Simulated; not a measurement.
# Ag2La2Sb4, PBE0: a self-consistent calculation at fixed positions

Program: an electronic-structure code (development build), plane waves with its own PAW datasets. The cell is strained, with displaced atoms. It was generated, and needn't be a real material.

## Input

Lengths are in Å, energies in eV and positions fractional. Keys for the starting density, mixing and convergence are left out.

```yaml
crystal:
  lattice:
    - [4.333227, -0.000196, -0.001706]
    - [-0.000196, 4.332335, 0.001078]
    - [-0.004221, 0.002667, 10.698527]
  atoms:
    - { symbol: Ag, position: [0.733282, 0.258669, 0.022082] }
    - { symbol: Ag, position: [0.236738, 0.719557, 0.019053] }
    - { symbol: La, position: [0.237632, 0.206682, 0.757436] }
    - { symbol: La, position: [0.764196, 0.748216, 0.230541] }
    - { symbol: Sb, position: [0.238426, 0.214178, 0.327772] }
    - { symbol: Sb, position: [0.75588, 0.725488, 0.683859] }
    - { symbol: Sb, position: [0.771694, 0.254438, 0.5219] }
    - { symbol: Sb, position: [0.215515, 0.72801, 0.486458] }
kpoints:
  mp_grid: { grid: [3, 3, 1], shift: [0, 0, 0] }
magnetization:
  spin_polarized: false
scf:
  occupations: { method: fermi_dirac }
hamiltonian:
  pseudopotentials: { kind: paw }
  xc: pbe0
basis:
  ecutwfc: 420
```

## Result

The hybrid ran on the mesh above. Its free energy and density were then corrected to a 4×4×2 mesh, by adding the change that a PBE run showed between the two meshes.

- Free energy: -53643.8542 eV per cell, -6705.4818 eV per atom (its zero depends on the PAW datasets)
- Valence electrons: 120
- k-points at the start of the run: 5
- Spin: not polarised

Electrons near each atom are the smooth valence density's integral over a sphere (radii in Å: Ag 1.40, La 1.40, Sb 1.40). The spheres may overlap, only waves up to 11 Å⁻¹ are summed, and the values aren't ionic charges.

| Atom | Electrons |
|---|---|
| Ag 1 | 18.02 |
| Ag 2 | 18.02 |
| La 3 | 8.23 |
| La 4 | 8.24 |
| Sb 5 | 13.35 |
| Sb 6 | 13.39 |
| Sb 7 | 13.34 |
| Sb 8 | 13.33 |

Long-wave Fourier components of the smooth valence density, as its integral over the cell times exp(-iG·r), in electrons:

| h k l | d, Å | Re | Im |
|---|---|---|---|
| 0 0 1 | 10.698 | -2.66 | -3.47 |
| 0 0 2 | 5.349 | 25.6 | -9.81 |
| 1 0 0 | 4.333 | 5.97 | 0.15 |
| 0 1 0 | 4.332 | -3.19 | 0.05 |
| 1 0 -1 | 4.017 | 5.39 | 1.32 |
| 0 1 1 | 4.016 | -7.95 | -0.57 |
| 1 0 1 | 4.015 | -14.5 | 0.67 |
| 0 1 -1 | 4.015 | 3.41 | 2.45 |
| 0 0 3 | 3.566 | 24.4 | -11.7 |
| 1 0 -2 | 3.368 | -19.7 | -1.62 |
| 0 1 2 | 3.368 | 5.31 | 2.47 |
| 0 1 -2 | 3.366 | -17.9 | -4.87 |
| 1 0 2 | 3.366 | 22.9 | -0.89 |
| 1 -1 0 | 3.064 | -17.6 | -4.68 |

This state isn't known to be the ground state.
